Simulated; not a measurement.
# Bi2Ba3Cl2O5, RPBE: a self-consistent calculation at fixed positions

Program: an electronic-structure code (development build), plane waves with its own PAW datasets. The cell is a known structure type with other elements put in, at an estimated volume. It was generated, and needn't be a real material.

## Input

Lengths are in Å, energies in eV and positions fractional. Keys for the starting density, mixing and convergence are left out.

```yaml
crystal:
  lattice:
    - [0.0, 4.327531, 0.0]
    - [4.327531, 0.0, 0.0]
    - [2.163766, 2.163766, -12.618277]
  atoms:
    - { symbol: Bi, position: [0.5828, 0.5828, 0.8344] }
    - { symbol: Bi, position: [0.4172, 0.4172, 0.1656] }
    - { symbol: Ba, position: [0.0, 0.0, 0.0] }
    - { symbol: Ba, position: [0.1643, 0.1643, 0.6714] }
    - { symbol: Ba, position: [0.8357, 0.8357, 0.3286] }
    - { symbol: Cl, position: [0.7095, 0.7095, 0.581] }
    - { symbol: Cl, position: [0.2905, 0.2905, 0.419] }
    - { symbol: O, position: [0.5, 0.5, 0.0] }
    - { symbol: O, position: [0.5907, 0.0907, 0.8186] }
    - { symbol: O, position: [0.0907, 0.5907, 0.8186] }
    - { symbol: O, position: [0.4093, 0.9093, 0.1814] }
    - { symbol: O, position: [0.9093, 0.4093, 0.1814] }
kpoints:
  mp_grid: { grid: [4, 4, 2], shift: [0.0, 0.0, 0.5] }
magnetization:
  spin_polarized: false
scf:
  occupations: { method: gaussian, width: 0.2281 }
  lower_state_search: "off"
hamiltonian:
  pseudopotentials: { kind: paw }
  xc: rpbe
total_charge: -2
basis:
  ecutwfc: 420
```

## Result

- Free energy: -47698.3103 eV per cell, -3974.8592 eV per atom (its zero depends on the PAW datasets)
- Energy extrapolated to zero smearing: -47698.2566 eV per cell
- Valence electrons: 106
- k-points at the start of the run: 10
- Spin: not polarised

Electrons near each atom are the smooth valence density's integral over a sphere (radii in Å: Bi 1.40, Ba 1.40, Cl 1.28, O 0.95). The spheres may overlap, only waves up to 11 Å⁻¹ are summed, and the values aren't ionic charges.

| Atom | Electrons |
|---|---|
| Bi 1 | 13.25 |
| Bi 2 | 13.25 |
| Ba 3 | 7.45 |
| Ba 4 | 7.48 |
| Ba 5 | 7.48 |
| Cl 6 | 6.32 |
| Cl 7 | 6.32 |
| O 8 | 5.74 |
| O 9 | 5.72 |
| O 10 | 5.72 |
| O 11 | 5.72 |
| O 12 | 5.72 |

Long-wave Fourier components of the smooth valence density, as its integral over the cell times exp(-iG·r), in electrons:

| h k l | d, Å | Re | Im |
|---|---|---|---|
| 0 0 1 | 12.618 | 19.1 | 0.00 |
| 0 0 2 | 6.309 | -16.1 | 0.00 |
| 0 1 0 | 4.265 | -14.9 | 0.00 |
| 0 1 1 | 4.265 | -14.9 | 0.00 |
| 1 0 0 | 4.265 | -14.9 | 0.00 |
| 1 0 1 | 4.265 | -14.9 | 0.00 |
| 0 0 3 | 4.206 | -20.0 | 0.00 |
| 0 1 -1 | 3.848 | -3.78 | 0.00 |
| 1 0 -1 | 3.848 | -3.78 | 0.00 |
| 0 1 2 | 3.848 | -3.78 | 0.00 |
| 1 0 2 | 3.848 | -3.78 | 0.00 |
| 0 1 -2 | 3.285 | 9.94 | 0.00 |
| 1 0 -2 | 3.285 | 9.94 | 0.00 |
| 0 1 3 | 3.285 | 9.94 | 0.00 |

This state isn't known to be the ground state.
